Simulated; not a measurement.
# F6KClCs2, PBE: a self-consistent calculation at fixed positions

Program: an electronic-structure code (development build), plane waves with its own PAW datasets. The cell is a known structure type with other elements put in, at an estimated volume. It was generated, and needn't be a real material.

## Input

Lengths are in Å, energies in eV and positions fractional. Keys for the starting density, mixing and convergence are left out.

```yaml
crystal:
  lattice:
    - [0.0, 4.663545, 4.663545]
    - [4.663545, 0.0, 4.663545]
    - [4.663545, 4.663545, 0.0]
  atoms:
    - { symbol: F, position: [0.785, 0.215, 0.215] }
    - { symbol: F, position: [0.215, 0.785, 0.215] }
    - { symbol: F, position: [0.215, 0.785, 0.785] }
    - { symbol: F, position: [0.785, 0.215, 0.785] }
    - { symbol: F, position: [0.215, 0.215, 0.785] }
    - { symbol: F, position: [0.785, 0.785, 0.215] }
    - { symbol: K, position: [0.5, 0.5, 0.5] }
    - { symbol: Cl, position: [0.0, 0.0, 0.0] }
    - { symbol: Cs, position: [0.25, 0.25, 0.25] }
    - { symbol: Cs, position: [0.75, 0.75, 0.75] }
kpoints:
  mp_grid: { grid: [4, 4, 4], shift: [0.0, 0.0, 0.0] }
magnetization:
  spin_polarized: false
scf:
  occupations: { method: cold, width: 0.0151 }
  lower_state_search: "off"
hamiltonian:
  pseudopotentials: { kind: paw }
  xc: pbe
basis:
  ecutwfc: 420
```

## Result

- Free energy: -18808.4705 eV per cell, -1880.8471 eV per atom (its zero depends on the PAW datasets)
- Energy extrapolated to zero smearing: -18808.4700 eV per cell
- Valence electrons: 76
- k-points at the start of the run: 8
- Spin: not polarised

Electrons near each atom are the smooth valence density's integral over a sphere (radii in Å: F 0.96, K 1.40, Cl 1.28, Cs 1.40). The spheres may overlap, only waves up to 11 Å⁻¹ are summed, and the values aren't ionic charges.

| Atom | Electrons |
|---|---|
| F 1 | 6.63 |
| F 2 | 6.63 |
| F 3 | 6.63 |
| F 4 | 6.63 |
| F 5 | 6.63 |
| F 6 | 6.63 |
| K 7 | 7.86 |
| Cl 8 | 6.11 |
| Cs 9 | 6.69 |
| Cs 10 | 6.69 |

Long-wave Fourier components of the smooth valence density, as its integral over the cell times exp(-iG·r), in electrons:

| h k l | d, Å | Re | Im |
|---|---|---|---|
| 0 0 1 | 5.385 | 6.78 | 0.00 |
| 0 1 0 | 5.385 | 6.78 | 0.00 |
| 1 0 0 | 5.385 | 6.78 | 0.00 |
| 1 1 1 | 5.385 | 6.78 | 0.00 |
| 0 1 1 | 4.663 | 14.8 | 0.00 |
| 1 0 1 | 4.663 | 14.8 | 0.00 |
| 1 1 0 | 4.663 | 14.8 | 0.00 |
| 0 1 -1 | 3.298 | 6.86 | 0.00 |
| 1 0 -1 | 3.298 | 6.86 | 0.00 |
| 1 1 2 | 3.298 | 6.86 | 0.00 |
| 1 -1 0 | 3.298 | 6.86 | 0.00 |
| 1 2 1 | 3.298 | 6.86 | 0.00 |
| 2 1 1 | 3.298 | 6.86 | 0.00 |
| 0 1 2 | 2.812 | -3.76 | 0.00 |

This state isn't known to be the ground state.
